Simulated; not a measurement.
# Co2F4, revPBE0: a self-consistent calculation at fixed positions

Program: an electronic-structure code (development build), plane waves with its own PAW datasets. The cell is a known structure type with other elements put in, at an estimated volume. It was generated, and needn't be a real material.

## Input

Lengths are in Å, energies in eV and positions fractional. Keys for the starting density, mixing and convergence are left out.

```yaml
crystal:
  lattice:
    - [4.576957, 0.0, 0.0]
    - [0.0, 4.576957, 0.0]
    - [0.0, 0.0, 3.048645]
  atoms:
    - { symbol: Co, position: [0.0, 0.0, 0.0], spin: -3.0 }
    - { symbol: Co, position: [0.5, 0.5, 0.5], spin: 3.0 }
    - { symbol: F, position: [0.3024, 0.3024, 0.0] }
    - { symbol: F, position: [0.1976, 0.8024, 0.5] }
    - { symbol: F, position: [0.6976, 0.6976, 0.0] }
    - { symbol: F, position: [0.8024, 0.1976, 0.5] }
kpoints:
  mp_grid: { grid: [4, 4, 6], shift: [0, 0, 0] }
magnetization:
  spin_polarized: true
scf:
  occupations: { method: fermi_dirac }
hamiltonian:
  pseudopotentials: { kind: paw }
  xc: revpbe0
basis:
  ecutwfc: 420
```

## Result

- Free energy: -13494.8348 eV per cell, -2249.1391 eV per atom (its zero depends on the PAW datasets)
- Energy extrapolated to zero smearing: -13494.8348 eV per cell
- Valence electrons: 62
- k-points at the start of the run: 28
- Spin: collinear
- Total spin moment of the cell: about 0.0 μB

Electrons near each atom are the smooth valence density's integral over a sphere (radii in Å: Co 1.39, F 0.96). The spheres may overlap, only waves up to 11 Å⁻¹ are summed, and the values aren't ionic charges. The spin moments are the program's own, from other spheres that don't overlap.

| Atom | Electrons | Spin moment, μB |
|---|---|---|
| Co 1 | 16.79 | -2.61 |
| Co 2 | 16.79 | 2.61 |
| F 3 | 6.82 | 0.02 |
| F 4 | 6.82 | -0.02 |
| F 5 | 6.82 | 0.02 |
| F 6 | 6.82 | -0.02 |

Long-wave Fourier components of the smooth valence density, as its integral over the cell times exp(-iG·r), in electrons:

| h k l | d, Å | Re | Im |
|---|---|---|---|
| 1 1 0 | 3.236 | 28.1 | 0.00 |
| 1 -1 0 | 3.236 | 28.1 | 0.00 |
| 0 1 1 | 2.537 | 16.3 | 0.00 |
| 0 1 -1 | 2.537 | 16.3 | 0.00 |
| 1 0 1 | 2.537 | 16.3 | 0.00 |
| 1 0 -1 | 2.537 | 16.3 | 0.00 |
| 0 2 0 | 2.288 | 6.92 | 0.00 |
| 2 0 0 | 2.288 | 6.92 | 0.00 |
| 1 1 1 | 2.219 | -16.0 | 0.00 |
| 1 1 -1 | 2.219 | -16.0 | 0.00 |
| 1 -1 1 | 2.219 | 16.0 | 0.00 |
| 1 -1 -1 | 2.219 | 16.0 | 0.00 |
| 1 2 0 | 2.047 | 9.56 | 0.00 |
| 1 -2 0 | 2.047 | -9.56 | 0.00 |

This state isn't known to be the ground state. A hybrid can settle in a wrong state on a partly filled d or f shell, so these values are doubtful.
